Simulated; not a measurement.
# Cr2Se2, PBE: a self-consistent calculation at fixed positions

Program: an electronic-structure code (development build), plane waves with its own PAW datasets. The cell is a known structure type with other elements put in, at an estimated volume. It was generated, and needn't be a real material.

## Input

Lengths are in Å, energies in eV and positions fractional. Keys for the starting density, mixing and convergence are left out.

```yaml
crystal:
  lattice:
    - [3.651398, 0.0, 0.0]
    - [-1.825699, 3.162208, 0.0]
    - [0.0, 0.0, 6.093429]
  atoms:
    - { symbol: Cr, position: [0.0, 0.0, 0.0] }
    - { symbol: Cr, position: [0.0, 0.0, 0.5] }
    - { symbol: Se, position: [0.33333, 0.66667, 0.25] }
    - { symbol: Se, position: [0.66666, 0.33333, 0.75] }
kpoints:
  mp_grid: { grid: [6, 6, 3], shift: [0.0, 0.0, 0.0] }
magnetization:
  spin_polarized: false
scf:
  occupations: { method: fermi_dirac }
  lower_state_search: "off"
hamiltonian:
  pseudopotentials: { kind: paw }
  xc: pbe
basis:
  ecutwfc: 420
```

## Result

- Free energy: -17693.0619 eV per cell, -4423.2655 eV per atom (its zero depends on the PAW datasets)
- Energy extrapolated to zero smearing: -17692.9040 eV per cell
- Valence electrons: 60
- k-points at the start of the run: 14
- Spin: not polarised

Electrons near each atom are the smooth valence density's integral over a sphere (radii in Å: Cr 1.40, Se 1.40). The spheres may overlap, only waves up to 11 Å⁻¹ are summed, and the values aren't ionic charges.

| Atom | Electrons |
|---|---|
| Cr 1 | 13.25 |
| Cr 2 | 13.25 |
| Se 3 | 15.17 |
| Se 4 | 15.17 |

Long-wave Fourier components of the smooth valence density, as its integral over the cell times exp(-iG·r), in electrons:

| h k l | d, Å | Re | Im |
|---|---|---|---|
| 0 1 0 | 3.162 | 8.15 | 0.00 |
| 1 0 0 | 3.162 | 8.15 | 0.00 |
| 1 -1 0 | 3.162 | 8.15 | 0.00 |
| 0 0 2 | 3.047 | -3.02 | 0.00 |
| 0 1 1 | 2.807 | 18.0 | 0.00 |
| 0 1 -1 | 2.807 | -18.0 | 0.00 |
| 1 0 1 | 2.807 | -18.0 | 0.00 |
| 1 0 -1 | 2.807 | 18.0 | 0.00 |
| 1 -1 1 | 2.807 | 18.0 | 0.00 |
| 1 -1 -1 | 2.807 | -18.0 | 0.00 |
| 0 1 2 | 2.194 | 23.0 | 0.00 |
| 0 1 -2 | 2.194 | 23.0 | 0.00 |
| 1 0 2 | 2.194 | 23.0 | 0.00 |
| 1 0 -2 | 2.194 | 23.0 | 0.00 |

This state isn't known to be the ground state.
